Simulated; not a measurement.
# Nb6Sn2, r2SCAN: a self-consistent calculation at fixed positions

Program: an electronic-structure code (development build), plane waves with its own PAW datasets. The cell is a known structure type with other elements put in, at an estimated volume. It was generated, and needn't be a real material.

## Input

Lengths are in Å, energies in eV and positions fractional. Keys for the starting density, mixing and convergence are left out.

```yaml
crystal:
  lattice:
    - [5.450409, 0.0, 0.0]
    - [0.0, 5.450409, 0.0]
    - [0.0, 0.0, 5.450409]
  atoms:
    - { symbol: Nb, position: [0.25, 0.0, 0.5] }
    - { symbol: Nb, position: [0.5, 0.75, 0.0] }
    - { symbol: Nb, position: [0.75, 0.0, 0.5] }
    - { symbol: Nb, position: [0.5, 0.25, 0.0] }
    - { symbol: Nb, position: [0.0, 0.5, 0.75] }
    - { symbol: Nb, position: [0.0, 0.5, 0.25] }
    - { symbol: Sn, position: [0.0, 0.0, 0.0] }
    - { symbol: Sn, position: [0.5, 0.5, 0.5] }
kpoints:
  mp_grid: { grid: [4, 4, 4], shift: [0.5, 0.5, 0.5] }
magnetization:
  spin_polarized: false
scf:
  occupations: { method: fermi_dirac }
  lower_state_search: "off"
hamiltonian:
  pseudopotentials: { kind: paw }
  xc: r2scan
basis:
  ecutwfc: 500
```

## Result

- Free energy: -39460.5746 eV per cell, -4932.5718 eV per atom (its zero depends on the PAW datasets)
- Energy extrapolated to zero smearing: -39460.4038 eV per cell
- Valence electrons: 106
- k-points at the start of the run: 4
- Spin: not polarised

Electrons near each atom are the smooth valence density's integral over a sphere (radii in Å: Nb 1.40, Sn 1.40). The spheres may overlap, only waves up to 11 Å⁻¹ are summed, and the values aren't ionic charges.

| Atom | Electrons |
|---|---|
| Nb 1 | 11.25 |
| Nb 2 | 11.25 |
| Nb 3 | 11.25 |
| Nb 4 | 11.25 |
| Nb 5 | 11.25 |
| Nb 6 | 11.25 |
| Sn 7 | 12.45 |
| Sn 8 | 12.45 |

Long-wave Fourier components of the smooth valence density, as its integral over the cell times exp(-iG·r), in electrons:

| h k l | d, Å | Re | Im |
|---|---|---|---|
| 0 1 1 | 3.854 | 2.49 | 0.00 |
| 0 1 -1 | 3.854 | 2.49 | 0.00 |
| 1 0 1 | 3.854 | 2.49 | 0.00 |
| 1 0 -1 | 3.854 | 2.49 | 0.00 |
| 1 1 0 | 3.854 | 2.49 | 0.00 |
| 1 -1 0 | 3.854 | 2.49 | 0.00 |
| 0 0 2 | 2.725 | 27.1 | 0.00 |
| 0 2 0 | 2.725 | 27.1 | 0.00 |
| 2 0 0 | 2.725 | 27.1 | 0.00 |
| 0 1 2 | 2.438 | 20.4 | 0.00 |
| 0 1 -2 | 2.438 | 20.4 | 0.00 |
| 0 2 1 | 2.438 | -20.4 | 0.00 |
| 0 2 -1 | 2.438 | -20.4 | 0.00 |
| 1 0 2 | 2.438 | -20.4 | 0.00 |

This state isn't known to be the ground state.
